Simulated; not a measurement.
# SmAu, PBE: a self-consistent calculation at fixed positions

Program: an electronic-structure code (development build), plane waves with its own PAW datasets. The cell is a known structure type with other elements put in, at an estimated volume. It was generated, and needn't be a real material.

## Input

Lengths are in Å, energies in eV and positions fractional. Keys for the starting density, mixing and convergence are left out.

```yaml
crystal:
  lattice:
    - [0.0, 2.925768, 2.925768]
    - [2.925768, 0.0, 2.925768]
    - [2.925768, 2.925768, 0.0]
  atoms:
    - { symbol: Sm, position: [0.0, 0.0, 0.0] }
    - { symbol: Au, position: [0.5, 0.5, 0.5] }
kpoints:
  mp_grid: { grid: [5, 5, 5], shift: [0.0, 0.0, 0.0] }
magnetization:
  spin_polarized: false
scf:
  occupations: { method: fermi_dirac }
  lower_state_search: "off"
hamiltonian:
  pseudopotentials: { kind: paw }
  xc: pbe
basis:
  ecutwfc: 420
```

## Result

- Free energy: -21390.6443 eV per cell, -10695.3221 eV per atom (its zero depends on the PAW datasets)
- Energy extrapolated to zero smearing: -21390.2354 eV per cell
- Valence electrons: 35
- k-points at the start of the run: 10
- Spin: not polarised

Electrons near each atom are the smooth valence density's integral over a sphere (radii in Å: Sm 1.40, Au 1.40). The spheres may overlap, only waves up to 11 Å⁻¹ are summed, and the values aren't ionic charges.

| Atom | Electrons |
|---|---|
| Sm 1 | 13.78 |
| Au 2 | 17.99 |

Long-wave Fourier components of the smooth valence density, as the integral over the cell of the density times exp(-iG·r), in electrons:

| h k l | d, Å | Re | Im |
|---|---|---|---|
| 0 0 1 | 3.378 | -3.24 | 0.00 |
| 0 1 0 | 3.378 | -3.24 | 0.00 |
| 1 0 0 | 3.378 | -3.24 | 0.00 |
| 1 1 1 | 3.378 | -3.24 | 0.00 |
| 0 1 1 | 2.926 | 19.9 | 0.00 |
| 1 0 1 | 2.926 | 19.9 | 0.00 |
| 1 1 0 | 2.926 | 19.9 | 0.00 |
| 0 1 -1 | 2.069 | 12.8 | 0.00 |
| 1 0 -1 | 2.069 | 12.8 | 0.00 |
| 1 1 2 | 2.069 | 12.8 | 0.00 |
| 1 2 1 | 2.069 | 12.8 | 0.00 |
| 1 -1 0 | 2.069 | 12.8 | 0.00 |
| 2 1 1 | 2.069 | 12.8 | 0.00 |
| 1 1 -1 | 1.764 | -1.50 | 0.00 |

This state isn't known to be the ground state. Spin polarisation was switched off, and a magnetic state may lie much lower.
